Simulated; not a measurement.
# O3PbTi, r2SCAN +U: a self-consistent calculation at fixed positions

Program: an electronic-structure code (development build), plane waves with its own PAW datasets. The cell is strained, with displaced atoms. It was generated, and needn't be a real material.

## Input

Lengths are in Å, energies in eV and positions fractional. Keys for the starting density, mixing and convergence are left out.

```yaml
crystal:
  lattice:
    - [3.91422407, 0.00034298, 0.00155108]
    - [0.00034298, 3.90211081, 0.0191779]
    - [0.00164282, 0.02031219, 4.10117017]
  atoms:
    - { symbol: O, position: [0.49701756, 0.98300235, 0.612979] }
    - { symbol: O, position: [0.00226273, 0.50615946, 0.61454958] }
    - { symbol: O, position: [0.50110809, 0.5025164, 0.13282296] }
    - { symbol: Pb, position: [0.00427155, 0.01424419, 0.00870943] }
    - { symbol: Ti, position: [0.48493243, 0.50223538, 0.53343359] }
kpoints:
  mp_grid: { grid: [5, 5, 5], shift: [0.0, 0.0, 0.0] }
magnetization:
  spin_polarized: true
scf:
  occupations: { method: tetrahedron }
hamiltonian:
  pseudopotentials: { kind: paw }
  xc: r2scan
  hubbard:
    projectors: atomic
    sites: [{ species: Ti, l: d, u_eff: 1.97 }]
    double_counting: amf
basis:
  ecutwfc: 500
```

## Result

- Free energy: -16135.6560 eV per cell, -3227.1312 eV per atom (its zero depends on the PAW datasets)
- Valence electrons: 44
- k-points at the start of the run: 63
- Spin: collinear, with every site's spin moment under 0.01 μB

Electrons near each atom are the smooth valence density's integral over a sphere (radii in Å: O 0.95, Pb 1.40, Ti 1.40). The spheres may overlap, only waves up to 11 Å⁻¹ are summed, and the values aren't ionic charges.

| Atom | Electrons |
|---|---|
| O 1 | 5.75 |
| O 2 | 5.75 |
| O 3 | 5.83 |
| Pb 4 | 11.82 |
| Ti 5 | 12.50 |

Eigenvalues of the Hubbard occupation matrices (spin up; spin down):

- Ti 5 3d: 0.27 0.35 0.35 0.45 0.50; 0.27 0.35 0.35 0.45 0.50

Long-wave Fourier components of the smooth valence density, as the integral over the cell of the density times exp(-iG·r), in electrons:

| h k l | d, Å | Re | Im |
|---|---|---|---|
| 0 0 1 | 4.101 | -3.42 | 4.23 |
| 1 0 0 | 3.914 | -4.30 | -1.19 |
| 0 1 0 | 3.902 | -4.40 | 0.14 |
| 0 1 1 | 2.841 | 10.4 | 0.20 |
| 1 0 1 | 2.833 | 11.1 | 2.02 |
| 1 0 -1 | 2.830 | 10.5 | -0.86 |
| 0 1 -1 | 2.813 | 11.1 | -2.49 |
| 1 1 0 | 2.764 | 9.20 | -0.66 |
| 1 -1 0 | 2.763 | 9.20 | 1.49 |
| 1 1 1 | 2.300 | 7.72 | -7.55 |
| 1 -1 -1 | 2.298 | 8.04 | 6.21 |
| 1 -1 1 | 2.285 | 7.47 | -7.01 |
| 1 1 -1 | 2.284 | 7.68 | 5.65 |
| 0 0 2 | 2.050 | 9.47 | -12.0 |

This state isn't known to be the ground state.
